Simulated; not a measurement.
# Tm4V4N8, a composed functional: a self-consistent calculation at fixed positions

Program: an electronic-structure code (development build), plane waves with its own PAW datasets. The cell is a known structure type with other elements put in, at an estimated volume. It was generated, and needn't be a real material.

## Input

Lengths are in Å, energies in eV and positions fractional. Keys for the starting density, mixing and convergence are left out.

```yaml
crystal:
  lattice:
    - [5.49526246, 0.0, 0.0]
    - [0.0, 3.21086223, 0.0]
    - [0.0, 0.0, 10.75361696]
  atoms:
    - { symbol: Tm, position: [0.0819, 0.25, 0.1421] }
    - { symbol: Tm, position: [0.4181, 0.75, 0.6421] }
    - { symbol: Tm, position: [0.5819, 0.25, 0.3579] }
    - { symbol: Tm, position: [0.9181, 0.75, 0.8579] }
    - { symbol: V, position: [0.4191, 0.25, 0.8986] }
    - { symbol: V, position: [0.0809, 0.75, 0.3986] }
    - { symbol: V, position: [0.9191, 0.25, 0.6014] }
    - { symbol: V, position: [0.5809, 0.75, 0.1014] }
    - { symbol: "N", position: [0.751, 0.25, 0.005] }
    - { symbol: "N", position: [0.749, 0.75, 0.505] }
    - { symbol: "N", position: [0.251, 0.25, 0.495] }
    - { symbol: "N", position: [0.249, 0.75, 0.995] }
    - { symbol: "N", position: [0.153, 0.25, 0.752] }
    - { symbol: "N", position: [0.347, 0.75, 0.252] }
    - { symbol: "N", position: [0.653, 0.25, 0.748] }
    - { symbol: "N", position: [0.847, 0.75, 0.248] }
kpoints:
  mp_grid: { grid: [4, 6, 2], shift: [0.5, 0.0, 0.0] }
magnetization:
  spin_polarized: false
scf:
  occupations: { method: fermi_dirac }
  lower_state_search: "off"
hamiltonian:
  pseudopotentials: { kind: paw }
  xc: { exchange: { rpbe: 0.65, pbe: 0.35 }, correlation: pbe }
basis:
  ecutwfc: 420
```

## Result

- Free energy: -66435.5764 eV per cell, -4152.2235 eV per atom (its zero depends on the PAW datasets)
- Energy extrapolated to zero smearing: -66434.9678 eV per cell
- Valence electrons: 184
- k-points at the start of the run: 16
- Spin: not polarised

Electrons near each atom are the smooth valence density's integral over a sphere (radii in Å: Tm 1.40, V 1.40, N 1.02). The spheres may overlap, only waves up to 11 Å⁻¹ are summed, and the values aren't ionic charges.

| Atom | Electrons |
|---|---|
| Tm 1 | 21.13 |
| Tm 2 | 21.13 |
| Tm 3 | 21.13 |
| Tm 4 | 21.13 |
| V 5 | 12.50 |
| V 6 | 12.50 |
| V 7 | 12.50 |
| V 8 | 12.50 |
| N 9 | 4.86 |
| N 10 | 4.86 |
| N 11 | 4.86 |
| N 12 | 4.86 |
| N 13 | 4.85 |
| N 14 | 4.85 |
| N 15 | 4.85 |
| N 16 | 4.85 |

Long-wave Fourier components of the smooth valence density, as its integral over the cell times exp(-iG·r), in electrons:

| h k l | d, Å | Re | Im |
|---|---|---|---|
| 0 0 2 | 5.377 | -4.31 | 0.00 |
| 1 0 1 | 4.893 | 12.7 | 0.00 |
| 1 0 -1 | 4.893 | 12.7 | 0.00 |
| 1 0 2 | 3.843 | -15.1 | 0.00 |
| 1 0 -2 | 3.843 | 15.1 | 0.00 |
| 0 1 1 | 3.077 | -16.2 | 0.00 |
| 0 1 -1 | 3.077 | 16.2 | 0.00 |
| 1 0 3 | 3.002 | -39.8 | 0.00 |
| 1 0 -3 | 3.002 | -39.8 | 0.00 |
| 2 0 0 | 2.748 | 30.0 | 0.00 |
| 0 0 4 | 2.688 | -54.0 | 0.00 |
| 1 1 1 | 2.684 | -17.8 | 0.00 |
| 1 1 -1 | 2.684 | -17.8 | 0.00 |
| 1 -1 1 | 2.684 | 17.8 | 0.00 |

This state isn't known to be the ground state.
